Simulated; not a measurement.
# Cs2PtCl6, PBE0: a self-consistent calculation at fixed positions

Program: an electronic-structure code (development build), plane waves with its own PAW datasets. The cell is strained, with displaced atoms. It was generated, and needn't be a real material.

## Input

Lengths are in Å, energies in eV and positions fractional. Keys for the starting density, mixing and convergence are left out.

```yaml
crystal:
  lattice:
    - [0.002706, 5.111512, 5.115126]
    - [5.117862, -0.000757, 5.118588]
    - [5.119803, 5.116915, -0.002698]
  atoms:
    - { symbol: Cs, position: [0.255603, 0.252609, 0.243607] }
    - { symbol: Cs, position: [0.748456, 0.745579, 0.754007] }
    - { symbol: Pt, position: [0.987888, 0.001475, 0.001972] }
    - { symbol: Cl, position: [0.749505, 0.254465, 0.247808] }
    - { symbol: Cl, position: [0.238202, 0.750666, 0.241961] }
    - { symbol: Cl, position: [0.220743, 0.772134, 0.755691] }
    - { symbol: Cl, position: [0.762743, 0.230062, 0.754144] }
    - { symbol: Cl, position: [0.254147, 0.223654, 0.765468] }
    - { symbol: Cl, position: [0.754764, 0.759268, 0.244525] }
kpoints:
  mp_grid: { grid: [2, 2, 2], shift: [0, 0, 0] }
magnetization:
  spin_polarized: false
scf:
  occupations: { method: fermi_dirac }
hamiltonian:
  pseudopotentials: { kind: paw }
  xc: pbe0
basis:
  ecutwfc: 420
```

## Result

The hybrid ran on the mesh above. Its free energy and density were then corrected to a 3×3×3 mesh, by adding the change that a PBE run showed between the two meshes.

- Free energy: -30364.9757 eV per cell, -3373.8862 eV per atom (its zero depends on the PAW datasets)
- Valence electrons: 78
- k-points at the start of the run: 8
- Spin: not polarised

Electrons near each atom are the smooth valence density's integral over a sphere (radii in Å: Cs 1.40, Pt 1.40, Cl 1.28). The spheres may overlap, only waves up to 11 Å⁻¹ are summed, and the values aren't ionic charges.

| Atom | Electrons |
|---|---|
| Cs 1 | 6.69 |
| Cs 2 | 6.69 |
| Pt 3 | 16.66 |
| Cl 4 | 6.14 |
| Cl 5 | 6.15 |
| Cl 6 | 6.17 |
| Cl 7 | 6.18 |
| Cl 8 | 6.15 |
| Cl 9 | 6.17 |

Long-wave Fourier components of the smooth valence density, as the integral over the cell of the density times exp(-iG·r), in electrons:

| h k l | d, Å | Re | Im |
|---|---|---|---|
| 0 0 1 | 5.912 | 17.4 | -0.23 |
| 0 1 0 | 5.909 | 17.9 | -0.10 |
| 1 1 1 | 5.908 | 16.6 | 0.82 |
| 1 0 0 | 5.904 | 17.1 | 1.26 |
| 1 1 0 | 5.118 | 13.9 | 1.53 |
| 0 1 1 | 5.117 | 13.9 | 1.63 |
| 1 0 1 | 5.115 | 13.8 | 1.15 |
| 0 1 -1 | 3.620 | 11.9 | -1.76 |
| 1 1 2 | 3.619 | 11.7 | -0.34 |
| 1 2 1 | 3.619 | 11.7 | 2.07 |
| 1 0 -1 | 3.619 | 11.7 | -0.14 |
| 1 -1 0 | 3.616 | 11.9 | -0.77 |
| 2 1 1 | 3.616 | 11.6 | 2.02 |
| 1 1 -1 | 3.087 | 9.74 | 0.81 |

This state isn't known to be the ground state.
